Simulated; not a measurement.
# Hf2Ti2O6, PBE +U: a self-consistent calculation at fixed positions

Program: an electronic-structure code (development build), plane waves with its own PAW datasets. The cell is a known structure type with other elements put in, at an estimated volume. It was generated, and needn't be a real material.

## Input

Lengths are in Å, energies in eV and positions fractional. Keys for the starting density, mixing and convergence are left out.

```yaml
crystal:
  lattice:
    - [3.65398228, 3.65398228, 0.0]
    - [0.0, 3.65398228, 3.67060949]
    - [3.65398228, 0.0, 3.67060949]
  atoms:
    - { symbol: Hf, position: [0.0, 0.0, 0.0] }
    - { symbol: Hf, position: [0.5, 0.5, 0.5] }
    - { symbol: Ti, position: [0.255, 0.245, 0.245], spin: 1.0 }
    - { symbol: Ti, position: [0.755, 0.745, 0.745], spin: -1.0 }
    - { symbol: O, position: [0.4905, 0.0095, 0.0095] }
    - { symbol: O, position: [0.9905, 0.5095, 0.5095] }
    - { symbol: O, position: [0.4915, 0.5085, 0.0085] }
    - { symbol: O, position: [0.9915, 0.0085, 0.5085] }
    - { symbol: O, position: [0.4915, 0.0085, 0.5085] }
    - { symbol: O, position: [0.9915, 0.5085, 0.0085] }
kpoints:
  mp_grid: { grid: [4, 4, 4], shift: [0.0, 0.0, 0.0] }
magnetization:
  spin_polarized: true
scf:
  occupations: { method: gaussian, width: 0.2711 }
hamiltonian:
  pseudopotentials: { kind: paw }
  xc: pbe
  hubbard:
    projectors: all-electron-ortho-atomic
    sites:
      - { species: Ti, l: d, u_eff: 3.85 }
      - { species: O, l: p, u_eff: 0.0 }
    v: [{ species: [Ti, O], l: [d, p], v: 0.62, r_cut: 2.075 }]
basis:
  ecutwfc: 420
```

## Result

- Free energy: -39844.9327 eV per cell, -3984.4933 eV per atom (its zero depends on the PAW datasets)
- Energy extrapolated to zero smearing: -39844.8070 eV per cell
- Valence electrons: 112
- k-points at the start of the run: 13
- Spin: collinear
- Total spin moment of the cell: about -1.6 μB

Electrons near each atom are the smooth valence density's integral over a sphere (radii in Å: Hf 1.40, Ti 1.40, O 0.95). The spheres may overlap, only waves up to 11 Å⁻¹ are summed, and the values aren't ionic charges. The spin moments are the program's own, from other spheres that don't overlap.

| Atom | Electrons | Spin moment, μB |
|---|---|---|
| Hf 1 | 23.80 | -0.26 |
| Hf 2 | 23.80 | -0.26 |
| Ti 3 | 13.77 | -0.19 |
| Ti 4 | 13.77 | -0.19 |
| O 5 | 5.89 | 0.00 |
| O 6 | 5.89 | 0.00 |
| O 7 | 5.87 | 0.00 |
| O 8 | 5.87 | 0.00 |
| O 9 | 5.87 | 0.00 |
| O 10 | 5.87 | 0.00 |

Long-wave Fourier components of the smooth valence density, as its integral over the cell times exp(-iG·r), in electrons:

| h k l | d, Å | Re | Im |
|---|---|---|---|
| 0 1 1 | 3.671 | 12.3 | -0.12 |
| 1 1 0 | 3.654 | 12.2 | 0.00 |
| 1 0 1 | 3.654 | 12.2 | 0.00 |
| 1 0 -1 | 2.590 | 36.1 | -1.80 |
| 1 1 2 | 2.590 | 36.1 | 1.80 |
| 1 2 1 | 2.590 | 36.1 | 1.80 |
| 1 -1 0 | 2.590 | 36.1 | -1.80 |
| 0 1 -1 | 2.584 | 35.9 | 0.00 |
| 2 1 1 | 2.584 | 35.9 | 0.00 |
| 0 0 2 | 2.113 | 35.1 | -2.85 |
| 0 2 0 | 2.113 | 35.1 | -2.85 |
| 2 0 0 | 2.113 | 35.1 | 2.85 |
| 2 2 2 | 2.113 | 35.1 | -2.85 |
| 0 2 2 | 1.835 | 46.3 | -2.55 |

This state isn't known to be the ground state.
